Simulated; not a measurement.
# Ni4H4Sn4Ce4, a composed functional: a self-consistent calculation at fixed positions

Program: an electronic-structure code (development build), plane waves with its own PAW datasets. The cell is a slab in vacuum. It was generated, and needn't be a real material.

## Input

Lengths are in Å, energies in eV and positions fractional. Keys for the starting density, mixing and convergence are left out.

```yaml
crystal:
  lattice:
    - [4.245355, 0.0, 0.0]
    - [-0.115624, 7.055531, 0.0]
    - [0.0, 0.0, 20.975691]
  atoms:
    - { symbol: Ni, position: [0.236485, 0.781202, 0.153259] }
    - { symbol: Ni, position: [0.700715, 0.225086, 0.23745] }
    - { symbol: Ni, position: [0.755019, 0.689145, 0.354681] }
    - { symbol: Ni, position: [0.236235, 0.278902, 0.031329] }
    - { symbol: H, position: [0.751488, 0.423665, 0.224571] }
    - { symbol: H, position: [0.288107, 0.558689, 0.165383] }
    - { symbol: H, position: [0.293126, 0.070958, 0.033896] }
    - { symbol: H, position: [0.74396, 0.922609, 0.361299] }
    - { symbol: Sn, position: [0.241593, 0.675735, 0.03664] }
    - { symbol: Sn, position: [0.75441, 0.318484, 0.362446] }
    - { symbol: Sn, position: [0.752482, 0.820042, 0.228809] }
    - { symbol: Sn, position: [0.25519, 0.153933, 0.166442] }
    - { symbol: Ce, position: [0.22447, 0.990264, 0.319187] }
    - { symbol: Ce, position: [0.726512, 0.989948, 0.076608] }
    - { symbol: Ce, position: [0.729282, 0.477556, 0.118397] }
    - { symbol: Ce, position: [0.199512, 0.509755, 0.276256] }
kpoints:
  mp_grid: { grid: [4, 3, 1], shift: [0.0, 0.0, 0.0] }
magnetization:
  spin_polarized: false
scf:
  occupations: { method: fermi_dirac }
  lower_state_search: standard
hamiltonian:
  pseudopotentials: { kind: paw }
  xc: { exchange: r2scan, correlation: pbe }
basis:
  ecutwfc: 500
```

## Result

- Free energy: -73953.9621 eV per cell, -4622.1226 eV per atom (its zero depends on the PAW datasets)
- Energy extrapolated to zero smearing: -73953.6371 eV per cell
- Valence electrons: 180
- k-points at the start of the run: 7
- Spin: not polarised

Electrons near each atom are the smooth valence density's integral over a sphere (radii in Å: Ni 1.38, H 0.66, Sn 1.40, Ce 1.40). The spheres may overlap, only waves up to 11 Å⁻¹ are summed, and the values aren't ionic charges.

| Atom | Electrons |
|---|---|
| Ni 1 | 17.95 |
| Ni 2 | 18.01 |
| Ni 3 | 17.60 |
| Ni 4 | 17.58 |
| H 5 | 0.80 |
| H 6 | 0.72 |
| H 7 | 0.75 |
| H 8 | 0.69 |
| Sn 9 | 12.38 |
| Sn 10 | 12.35 |
| Sn 11 | 12.46 |
| Sn 12 | 12.48 |
| Ce 13 | 9.35 |
| Ce 14 | 9.38 |
| Ce 15 | 9.39 |
| Ce 16 | 9.39 |

Long-wave Fourier components of the smooth valence density, as the integral over the cell of the density times exp(-iG·r), in electrons:

| h k l | d, Å | Re | Im |
|---|---|---|---|
| 0 0 1 | 20.976 | 44.6 | -128 |
| 0 0 2 | 10.488 | -32.2 | -25.4 |
| 0 1 0 | 7.056 | -1.96 | 0.15 |
| 0 0 3 | 6.992 | 21.7 | -13.3 |
| 0 1 1 | 6.687 | 6.78 | -6.85 |
| 0 1 -1 | 6.687 | 0.93 | -2.29 |
| 0 1 2 | 5.854 | -8.80 | -14.6 |
| 0 1 -2 | 5.854 | -7.86 | 7.69 |
| 0 0 4 | 5.244 | -5.47 | -23.4 |
| 0 1 3 | 4.966 | -7.82 | 2.20 |
| 0 1 -3 | 4.966 | -22.8 | -12.7 |
| 1 0 0 | 4.245 | 0.01 | -0.22 |
| 0 1 4 | 4.209 | 1.40 | -12.5 |
| 0 1 -4 | 4.209 | 3.56 | -32.1 |

This state isn't known to be the ground state. Spin polarisation was switched off, and a magnetic state may lie much lower.
